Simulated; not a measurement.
# TeCe, r2SCAN: a self-consistent calculation at fixed positions

Program: an electronic-structure code (development build), plane waves with its own PAW datasets. The cell is a known structure type with other elements put in, at an estimated volume. It was generated, and needn't be a real material.

## Input

Lengths are in Å, energies in eV and positions fractional. Keys for the starting density, mixing and convergence are left out.

```yaml
crystal:
  lattice:
    - [0.0, 3.0650717, 3.0650717]
    - [3.0650717, 0.0, 3.0650717]
    - [3.0650717, 3.0650717, 0.0]
  atoms:
    - { symbol: Te, position: [0.5, 0.5, 0.5] }
    - { symbol: Ce, position: [0.0, 0.0, 0.0] }
kpoints:
  mp_grid: { grid: [5, 5, 5], shift: [0.0, 0.0, 0.0] }
magnetization:
  spin_polarized: false
scf:
  occupations: { method: fermi_dirac }
  lower_state_search: standard
hamiltonian:
  pseudopotentials: { kind: paw }
  xc: r2scan
basis:
  ecutwfc: 500
```

## Result

- Free energy: -13587.5177 eV per cell, -6793.7589 eV per atom (its zero depends on the PAW datasets)
- Energy extrapolated to zero smearing: -13587.4168 eV per cell
- Valence electrons: 28
- k-points at the start of the run: 10
- Spin: not polarised

Electrons near each atom are the smooth valence density's integral over a sphere (radii in Å: Te 1.40, Ce 1.40). The spheres may overlap, only waves up to 11 Å⁻¹ are summed, and the values aren't ionic charges.

| Atom | Electrons |
|---|---|
| Te 1 | 14.39 |
| Ce 2 | 9.40 |

Long-wave Fourier components of the smooth valence density, as its integral over the cell times exp(-iG·r), in electrons:

| h k l | d, Å | Re | Im |
|---|---|---|---|
| 0 1 0 | 3.539 | -4.93 | 0.00 |
| 1 0 0 | 3.539 | -4.93 | 0.00 |
| 1 1 1 | 3.539 | -4.93 | 0.00 |
| 0 0 1 | 3.539 | -4.93 | 0.00 |
| 0 1 1 | 3.065 | 14.3 | 0.00 |
| 1 0 1 | 3.065 | 14.3 | 0.00 |
| 1 1 0 | 3.065 | 14.3 | 0.00 |
| 1 2 1 | 2.167 | 8.72 | 0.00 |
| 2 1 1 | 2.167 | 8.72 | 0.00 |
| 0 1 -1 | 2.167 | 8.72 | 0.00 |
| 1 0 -1 | 2.167 | 8.72 | 0.00 |
| 1 1 2 | 2.167 | 8.72 | 0.00 |
| 1 -1 0 | 2.167 | 8.72 | 0.00 |
| 0 1 2 | 1.848 | -4.28 | 0.00 |

This state isn't known to be the ground state.
